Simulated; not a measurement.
# O12Ni4K4, PBE +U: a self-consistent calculation at fixed positions

Program: an electronic-structure code (development build), plane waves with its own PAW datasets. The cell is a known structure type with other elements put in, at an estimated volume. It was generated, and needn't be a real material.

## Input

Lengths are in Å, energies in eV and positions fractional. Keys for the starting density, mixing and convergence are left out.

```yaml
crystal:
  lattice:
    - [2.78746282, 4.8280242, 0.0]
    - [-5.57492563, 9.65604841, 0.0]
    - [0.0, 0.0, 4.69301139]
  atoms:
    - { symbol: O, position: [0.2964, 0.4259, 0.5], spin: 0.0 }
    - { symbol: O, position: [0.2964, 0.9259, 0.5], spin: 0.0 }
    - { symbol: O, position: [0.8518, 0.4259, 0.5], spin: 0.0 }
    - { symbol: O, position: [0.8518, 0.9259, 0.5], spin: 0.0 }
    - { symbol: O, position: [0.8518, 0.1482, 0.5], spin: 0.0 }
    - { symbol: O, position: [0.8518, 0.6482, 0.5], spin: 0.0 }
    - { symbol: Ni, position: [0.0, 0.0, 0.25594], spin: 2.0 }
    - { symbol: Ni, position: [0.0, 0.5, 0.25594], spin: 2.0 }
    - { symbol: Ni, position: [0.0, 0.0, 0.74406], spin: 2.0 }
    - { symbol: Ni, position: [0.0, 0.5, 0.74406], spin: 2.0 }
    - { symbol: K, position: [0.3333, 0.1667, 0.5], spin: 0.0 }
    - { symbol: K, position: [0.3333, 0.6667, 0.5], spin: 0.0 }
    - { symbol: K, position: [0.6667, 0.3333, 0.0], spin: 0.0 }
    - { symbol: K, position: [0.6667, 0.8333, 0.0], spin: 0.0 }
    - { symbol: O, position: [0.7036, 0.0741, 0.0], spin: 0.0 }
    - { symbol: O, position: [0.7036, 0.5741, 0.0], spin: 0.0 }
    - { symbol: O, position: [0.1482, 0.0741, 0.0], spin: 0.0 }
    - { symbol: O, position: [0.1482, 0.5741, 0.0], spin: 0.0 }
    - { symbol: O, position: [0.1482, 0.3518, 0.0], spin: 0.0 }
    - { symbol: O, position: [0.1482, 0.8518, 0.0], spin: 0.0 }
kpoints:
  mp_grid: { grid: [4, 2, 4], shift: [0.0, 0.5, 0.5] }
magnetization:
  spin_polarized: true
scf:
  occupations: { method: methfessel_paxton, width: 0.0133 }
hamiltonian:
  pseudopotentials: { kind: paw }
  xc: pbe
  hubbard:
    projectors: all-electron-ortho-atomic
    sites: [{ species: Ni, l: d, u_eff: 2.68 }]
basis:
  ecutwfc: 420
```

## Result

- Free energy: -36299.7227 eV per cell, -1814.9861 eV per atom (its zero depends on the PAW datasets)
- Energy extrapolated to zero smearing: -36299.7227 eV per cell
- Valence electrons: 180
- k-points at the start of the run: 16 (the crystal's symmetry wasn't imposed)
- Spin: collinear
- Total spin moment of the cell: about 4.0 μB

Electrons near each atom are the smooth valence density's integral over a sphere (radii in Å: O 0.95, Ni 1.38, K 1.40). The spheres may overlap, only waves up to 11 Å⁻¹ are summed, and the values aren't ionic charges. The spin moments are the program's own, from other spheres that don't overlap.

| Atom | Electrons | Spin moment, μB |
|---|---|---|
| O 1 | 5.58 | 0.23 |
| O 2 | 5.58 | 0.23 |
| O 3 | 5.58 | 0.23 |
| O 4 | 5.58 | 0.23 |
| O 5 | 5.58 | 0.22 |
| O 6 | 5.58 | 0.22 |
| Ni 7 | 19.58 | 0.13 |
| Ni 8 | 19.58 | 0.13 |
| Ni 9 | 19.58 | 0.13 |
| Ni 10 | 19.58 | 0.13 |
| K 11 | 7.87 | 0.00 |
| K 12 | 7.87 | 0.00 |
| K 13 | 7.86 | 0.00 |
| K 14 | 7.86 | 0.00 |
| O 15 | 5.54 | 0.27 |
| O 16 | 5.54 | 0.27 |
| O 17 | 5.54 | 0.27 |
| O 18 | 5.54 | 0.27 |
| O 19 | 5.55 | 0.26 |
| O 20 | 5.55 | 0.26 |

Long-wave Fourier components of the smooth valence density, as its integral over the cell times exp(-iG·r), in electrons:

| h k l | d, Å | Re | Im |
|---|---|---|---|
| 0 2 0 | 4.828 | 68.5 | -0.01 |
| 1 0 0 | 4.828 | 68.5 | -0.01 |
| 1 2 0 | 4.828 | 68.5 | 0.01 |
| 0 0 1 | 4.693 | -2.35 | 0.00 |
| 0 2 1 | 3.365 | -2.12 | 7.04 |
| 0 2 -1 | 3.365 | -2.12 | 7.04 |
| 1 0 1 | 3.365 | -2.12 | 7.03 |
| 1 0 -1 | 3.365 | -2.12 | 7.03 |
| 1 2 1 | 3.365 | -2.12 | -7.03 |
| 1 2 -1 | 3.365 | -2.12 | -7.03 |
| 1 -2 0 | 2.788 | 55.6 | 0.00 |
| 1 4 0 | 2.788 | 55.6 | 0.00 |
| 2 2 0 | 2.788 | 55.6 | 0.00 |
| 0 4 0 | 2.414 | 18.8 | 0.03 |

This state isn't known to be the ground state.
